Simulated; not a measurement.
# Na, revPBE: a self-consistent calculation at fixed positions

Program: an electronic-structure code (development build), plane waves with its own PAW datasets. The system is an isolated atom, molecule or cluster in a periodic box.

## Input

Lengths are in Å, energies in eV and positions fractional. Keys for the starting density, mixing and convergence are left out.

```yaml
crystal:
  lattice:
    - [11.363586, 0.0, 0.0]
    - [0.0, 9.964978, 0.0]
    - [0.0, 0.0, 10.573905]
  atoms:
    - { symbol: Na, position: [0.917965, 0.84858, 0.301958] }
kpoints:
  mp_grid: { grid: [1, 1, 1], shift: [0.0, 0.0, 0.0] }
magnetization:
  spin_polarized: false
scf:
  occupations: { method: fermi_dirac, width: 0.0811 }
  lower_state_search: "off"
hamiltonian:
  pseudopotentials: { kind: paw }
  xc: revpbe
basis:
  ecutwfc: 420
```

## Result

- Free energy: -1487.3177 eV per cell, -1487.3177 eV per atom (its zero depends on the PAW datasets)
- Energy extrapolated to zero smearing: -1487.2615 eV per cell
- Valence electrons: 9
- k-points at the start of the run: 1
- Spin: not polarised

Electrons near each atom are the smooth valence density's integral over a sphere (radii in Å: Na 1.40). The spheres may overlap, only waves up to 11 Å⁻¹ are summed, and the values aren't ionic charges.

| Atom | Electrons |
|---|---|
| Na 1 | 8.15 |

Long-wave Fourier components of the smooth valence density, as its integral over the cell times exp(-iG·r), in electrons:

| h k l | d, Å | Re | Im |
|---|---|---|---|
| 1 0 0 | 11.364 | 7.51 | 4.26 |
| 0 0 1 | 10.574 | -2.75 | -8.13 |
| 0 1 0 | 9.965 | 4.95 | 6.95 |
| 1 0 1 | 7.741 | 1.56 | -8.16 |
| 1 0 -1 | 7.741 | -6.20 | 5.53 |
| 1 1 0 | 7.492 | 0.86 | 8.22 |
| 1 -1 0 | 7.492 | 7.50 | -3.49 |
| 0 1 1 | 7.252 | 4.81 | -6.67 |
| 0 1 -1 | 7.252 | -7.88 | 2.38 |
| 1 1 1 | 6.113 | 7.28 | -3.34 |
| 1 1 -1 | 6.113 | -7.81 | -1.77 |
| 1 -1 1 | 6.113 | -5.53 | -5.79 |
| 1 -1 -1 | 6.113 | 0.88 | 7.96 |
| 2 0 0 | 5.682 | 4.07 | 6.79 |

This state isn't known to be the ground state.
